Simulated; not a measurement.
# Be4C2Zr2N2, a composed functional: a self-consistent calculation at fixed positions

Program: an electronic-structure code (development build), plane waves with its own PAW datasets. The cell is a stack of two films. It was generated, and needn't be a real material.

## Input

Lengths are in Å, energies in eV and positions fractional. Keys for the starting density, mixing and convergence are left out.

```yaml
crystal:
  lattice:
    - [3.147112, -1.2e-05, -1.0e-06]
    - [1.573546, 2.725476, 9.0e-06]
    - [-4.0e-06, 3.6e-05, 10.81902]
  atoms:
    - { symbol: Be, position: [0.885112, 0.412399, 0.177815] }
    - { symbol: Be, position: [0.181333, 0.807532, 0.388003] }
    - { symbol: Be, position: [0.191851, 0.803204, 0.04847] }
    - { symbol: Be, position: [0.526855, 0.133719, 0.267207] }
    - { symbol: C, position: [0.548671, 0.122036, 0.105832] }
    - { symbol: C, position: [0.85622, 0.456426, 0.317944] }
    - { symbol: Zr, position: [0.813163, 0.341473, 0.534204] }
    - { symbol: Zr, position: [0.112424, 0.673539, 0.795163] }
    - { symbol: "N", position: [0.476978, 0.996081, 0.672054] }
    - { symbol: "N", position: [0.755863, 0.390635, 0.930562] }
kpoints:
  mp_grid: { grid: [7, 7, 2], shift: [0.0, 0.0, 0.5] }
magnetization:
  spin_polarized: false
scf:
  occupations: { method: fermi_dirac, width: 0.0244 }
  lower_state_search: "off"
hamiltonian:
  pseudopotentials: { kind: paw }
  xc: { exchange: rpw86, correlation: lda }
basis:
  ecutwfc: 420
```

## Result

- Free energy: -10236.8438 eV per cell, -1023.6844 eV per atom (its zero depends on the PAW datasets)
- Energy extrapolated to zero smearing: -10236.8400 eV per cell
- Valence electrons: 50
- k-points at the start of the run: 49
- Spin: not polarised

Electrons near each atom are the smooth valence density's integral over a sphere (radii in Å: Be 1.31, C 1.06, Zr 1.40, N 1.02). The spheres may overlap, only waves up to 11 Å⁻¹ are summed, and the values aren't ionic charges.

| Atom | Electrons |
|---|---|
| Be 1 | 3.54 |
| Be 2 | 2.88 |
| Be 3 | 2.52 |
| Be 4 | 3.23 |
| C 5 | 4.02 |
| C 6 | 4.27 |
| Zr 7 | 10.42 |
| Zr 8 | 10.30 |
| N 9 | 5.04 |
| N 10 | 4.82 |

Long-wave Fourier components of the smooth valence density, as its integral over the cell times exp(-iG·r), in electrons:

| h k l | d, Å | Re | Im |
|---|---|---|---|
| 0 0 1 | 10.819 | -3.31 | 8.43 |
| 0 0 2 | 5.410 | -1.17 | -0.14 |
| 0 0 3 | 3.606 | -4.45 | 0.74 |
| 1 0 0 | 2.725 | 2.56 | 6.18 |
| 0 1 0 | 2.725 | -4.95 | -3.59 |
| 1 1 0 | 2.725 | 1.55 | -2.56 |
| 0 0 4 | 2.705 | 1.67 | -5.71 |
| 1 0 -1 | 2.643 | -4.56 | -3.87 |
| 0 1 1 | 2.643 | -4.02 | 2.31 |
| 1 0 1 | 2.643 | 1.87 | -1.11 |
| 0 1 -1 | 2.643 | 4.68 | 2.70 |
| 1 1 1 | 2.643 | -2.99 | 6.74 |
| 1 1 -1 | 2.643 | 3.09 | 4.51 |
| 1 0 -2 | 2.434 | -1.04 | 0.70 |

This state isn't known to be the ground state.
